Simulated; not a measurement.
# Dy2Cr2O8Hg, r2SCAN: a self-consistent calculation at fixed positions

Program: an electronic-structure code (development build), plane waves with its own PAW datasets. The cell is a crystal's, with a point defect. It was generated, and needn't be a real material.

## Input

Lengths are in Å, energies in eV and positions fractional. Keys for the starting density, mixing and convergence are left out.

```yaml
crystal:
  lattice:
    - [-3.77567, 3.783474, 3.3183]
    - [3.7902, -3.814931, 3.370687]
    - [3.762168, 3.80143, -3.354135]
  atoms:
    - { symbol: Dy, position: [0.005231, 0.996138, 0.005614] }
    - { symbol: Dy, position: [0.726432, 0.253115, 0.483857] }
    - { symbol: Cr, position: [0.500407, 0.498966, 0.008189] }
    - { symbol: Cr, position: [0.256429, 0.73021, 0.486395] }
    - { symbol: O, position: [0.530937, 0.317867, 0.187488] }
    - { symbol: O, position: [0.078139, 0.404095, 0.316152] }
    - { symbol: O, position: [0.158169, 0.32476, 0.831013] }
    - { symbol: O, position: [0.059315, 0.742834, 0.688287] }
    - { symbol: O, position: [0.240124, 0.921303, 0.303017] }
    - { symbol: O, position: [0.675045, 0.478503, 0.821648] }
    - { symbol: O, position: [0.62498, 0.95161, 0.704419] }
    - { symbol: O, position: [0.671266, 0.856918, 0.177511] }
    - { symbol: Hg, position: [0.741281, 0.736811, 0.438541] }
kpoints:
  mp_grid: { grid: [4, 4, 4], shift: [0.5, 0.5, 0.0] }
magnetization:
  spin_polarized: false
scf:
  occupations: { method: fermi_dirac }
  lower_state_search: standard
hamiltonian:
  pseudopotentials: { kind: paw }
  xc: r2scan
total_charge: 2
basis:
  ecutwfc: 500
```

## Result

- Free energy: -46391.6907 eV per cell, -3568.5916 eV per atom (its zero depends on the PAW datasets)
- Energy extrapolated to zero smearing: -46391.3088 eV per cell
- Valence electrons: 134
- k-points at the start of the run: 32
- Spin: not polarised

Electrons near each atom are the smooth valence density's integral over a sphere (radii in Å: Dy 1.40, Cr 1.40, O 0.95, Hg 1.40). The spheres may overlap, only waves up to 11 Å⁻¹ are summed, and the values aren't ionic charges.

| Atom | Electrons |
|---|---|
| Dy 1 | 17.52 |
| Dy 2 | 17.58 |
| Cr 3 | 14.93 |
| Cr 4 | 14.41 |
| O 5 | 5.66 |
| O 6 | 5.66 |
| O 7 | 5.57 |
| O 8 | 5.58 |
| O 9 | 5.54 |
| O 10 | 5.53 |
| O 11 | 5.56 |
| O 12 | 5.67 |
| Hg 13 | 18.89 |

Long-wave Fourier components of the smooth valence density, as its integral over the cell times exp(-iG·r), in electrons:

| h k l | d, Å | Re | Im |
|---|---|---|---|
| 1 -1 0 | 5.361 | 15.5 | -3.51 |
| 0 0 1 | 5.342 | -13.4 | -10.3 |
| 0 1 -1 | 5.040 | 0.81 | -12.0 |
| 0 1 0 | 5.018 | 0.05 | 12.3 |
| 1 0 -1 | 4.997 | 0.30 | -19.8 |
| 1 0 0 | 4.993 | -0.24 | 20.3 |
| 1 -1 1 | 3.792 | 41.2 | -2.79 |
| 1 -1 -1 | 3.776 | 42.1 | 3.91 |
| 1 1 -1 | 3.344 | 15.0 | -2.89 |
| 1 -2 1 | 3.039 | -15.0 | 6.24 |
| 1 -2 0 | 3.030 | 0.57 | -9.09 |
| 0 1 -2 | 3.028 | 0.21 | 14.1 |
| 1 0 -2 | 3.014 | 3.02 | 5.29 |
| 2 -1 0 | 3.014 | 3.04 | 14.6 |

This state isn't known to be the ground state.
